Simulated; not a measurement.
# Ni4Sb4Se4, PBE: a self-consistent calculation at fixed positions

Program: an electronic-structure code (development build), plane waves with its own PAW datasets. The cell matches entry 9012261 of the Crystallography Open Database, at 1.001 times its volume per atom.

## Input

Lengths are in Å, energies in eV and positions fractional. Keys for the starting density, mixing and convergence are left out.

```yaml
crystal:
  lattice:
    - [6.088993, 0.0, 0.0]
    - [0.0, 6.088993, 0.0]
    - [0.0, 0.0, 6.088993]
  atoms:
    - { symbol: Ni, position: [0.9871, 0.9871, 0.9871] }
    - { symbol: Ni, position: [0.5129, 0.0129, 0.4871] }
    - { symbol: Ni, position: [0.4871, 0.5129, 0.0129] }
    - { symbol: Ni, position: [0.0129, 0.4871, 0.5129] }
    - { symbol: Sb, position: [0.6278, 0.6278, 0.6278] }
    - { symbol: Sb, position: [0.8722, 0.3722, 0.1278] }
    - { symbol: Sb, position: [0.1278, 0.8722, 0.3722] }
    - { symbol: Sb, position: [0.3722, 0.1278, 0.8722] }
    - { symbol: Se, position: [0.3784, 0.3784, 0.3784] }
    - { symbol: Se, position: [0.1216, 0.6216, 0.8784] }
    - { symbol: Se, position: [0.8784, 0.1216, 0.6216] }
    - { symbol: Se, position: [0.6216, 0.8784, 0.1216] }
kpoints:
  mp_grid: { grid: [3, 3, 3], shift: [0.5, 0.5, 0.5] }
magnetization:
  spin_polarized: false
scf:
  occupations: { method: fermi_dirac }
  lower_state_search: "off"
hamiltonian:
  pseudopotentials: { kind: paw }
  xc: pbe
basis:
  ecutwfc: 420
```

## Result

- Free energy: -71176.6678 eV per cell, -5931.3890 eV per atom (its zero depends on the PAW datasets)
- Energy extrapolated to zero smearing: -71176.5430 eV per cell
- Valence electrons: 196
- k-points at the start of the run: 4
- Spin: not polarised

Electrons near each atom are the smooth valence density's integral over a sphere (radii in Å: Ni 1.38, Sb 1.40, Se 1.40). The spheres may overlap, only waves up to 11 Å⁻¹ are summed, and the values aren't ionic charges.

| Atom | Electrons |
|---|---|
| Ni 1 | 17.81 |
| Ni 2 | 17.81 |
| Ni 3 | 17.81 |
| Ni 4 | 17.81 |
| Sb 5 | 13.14 |
| Sb 6 | 13.14 |
| Sb 7 | 13.14 |
| Sb 8 | 13.14 |
| Se 9 | 15.11 |
| Se 10 | 15.11 |
| Se 11 | 15.11 |
| Se 12 | 15.11 |

Long-wave Fourier components of the smooth valence density, as its integral over the cell times exp(-iG·r), in electrons:

| h k l | d, Å | Re | Im |
|---|---|---|---|
| 0 1 1 | 4.306 | 0.00 | 8.55 |
| 0 1 -1 | 4.306 | 0.00 | 8.55 |
| 1 0 1 | 4.306 | 0.00 | 8.55 |
| 1 0 -1 | 4.306 | 0.00 | -8.55 |
| 1 1 0 | 4.306 | 0.00 | 8.55 |
| 1 -1 0 | 4.306 | 0.00 | 8.55 |
| 1 1 1 | 3.515 | 26.6 | 0.92 |
| 1 1 -1 | 3.515 | 26.6 | -0.92 |
| 1 -1 1 | 3.515 | 26.6 | -0.92 |
| 1 -1 -1 | 3.515 | 26.6 | 0.92 |
| 0 0 2 | 3.045 | 54.8 | 0.00 |
| 0 2 0 | 3.045 | 54.8 | 0.00 |
| 2 0 0 | 3.045 | 54.8 | 0.00 |
| 0 1 2 | 2.723 | 0.00 | 1.39 |

This state isn't known to be the ground state.
